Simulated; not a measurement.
# Fe2O4, r2SCAN: a self-consistent calculation at fixed positions

Program: an electronic-structure code (development build), plane waves with its own PAW datasets. The cell is a known structure type with other elements put in, at an estimated volume. It was generated, and needn't be a real material.

## Input

Lengths are in Å, energies in eV and positions fractional. Keys for the starting density, mixing and convergence are left out.

```yaml
crystal:
  lattice:
    - [4.54014835, 0.0, 0.0]
    - [0.0, 4.54014835, 0.0]
    - [0.0, 0.0, 2.98447413]
  atoms:
    - { symbol: Fe, position: [0.0, 0.0, 0.0], spin: 4.0 }
    - { symbol: Fe, position: [0.5, 0.5, 0.5], spin: 4.0 }
    - { symbol: O, position: [0.304, 0.304, 0.0] }
    - { symbol: O, position: [0.696, 0.696, 0.0] }
    - { symbol: O, position: [0.804, 0.196, 0.5] }
    - { symbol: O, position: [0.196, 0.804, 0.5] }
kpoints:
  mp_grid: { grid: [4, 4, 6], shift: [0.0, 0.0, 0.0] }
magnetization:
  spin_polarized: true
scf:
  occupations: { method: fermi_dirac, width: 0.0102 }
hamiltonian:
  pseudopotentials: { kind: paw }
  xc: r2scan
basis:
  ecutwfc: 500
```

## Result

- Free energy: -11243.5400 eV per cell, -1873.9233 eV per atom (its zero depends on the PAW datasets)
- Energy extrapolated to zero smearing: -11243.5397 eV per cell
- Valence electrons: 56
- k-points at the start of the run: 24
- Spin: collinear
- Total spin moment of the cell: about 8.0 μB

Electrons near each atom are the smooth valence density's integral over a sphere (radii in Å: Fe 1.40, O 0.95). The spheres may overlap, only waves up to 11 Å⁻¹ are summed, and the values aren't ionic charges. The spin moments are the program's own, from other spheres that don't overlap.

| Atom | Electrons | Spin moment, μB |
|---|---|---|
| Fe 1 | 16.20 | 3.34 |
| Fe 2 | 16.20 | 3.34 |
| O 3 | 5.67 | 0.18 |
| O 4 | 5.67 | 0.18 |
| O 5 | 5.67 | 0.18 |
| O 6 | 5.67 | 0.18 |

Long-wave Fourier components of the smooth valence density, as its integral over the cell times exp(-iG·r), in electrons:

| h k l | d, Å | Re | Im |
|---|---|---|---|
| 1 1 0 | 3.210 | 24.9 | 0.00 |
| 1 -1 0 | 3.210 | 24.9 | 0.00 |
| 0 1 1 | 2.494 | 14.7 | 0.00 |
| 0 1 -1 | 2.494 | 14.7 | 0.00 |
| 1 0 1 | 2.494 | 14.7 | 0.00 |
| 1 0 -1 | 2.494 | 14.7 | 0.00 |
| 0 2 0 | 2.270 | 7.69 | 0.00 |
| 2 0 0 | 2.270 | 7.69 | 0.00 |
| 1 1 1 | 2.186 | -12.0 | 0.00 |
| 1 1 -1 | 2.186 | -12.0 | 0.00 |
| 1 -1 1 | 2.186 | 12.0 | 0.00 |
| 1 -1 -1 | 2.186 | 12.0 | 0.00 |
| 1 2 0 | 2.030 | 7.29 | 0.00 |
| 1 -2 0 | 2.030 | -7.29 | 0.00 |

This state isn't known to be the ground state.
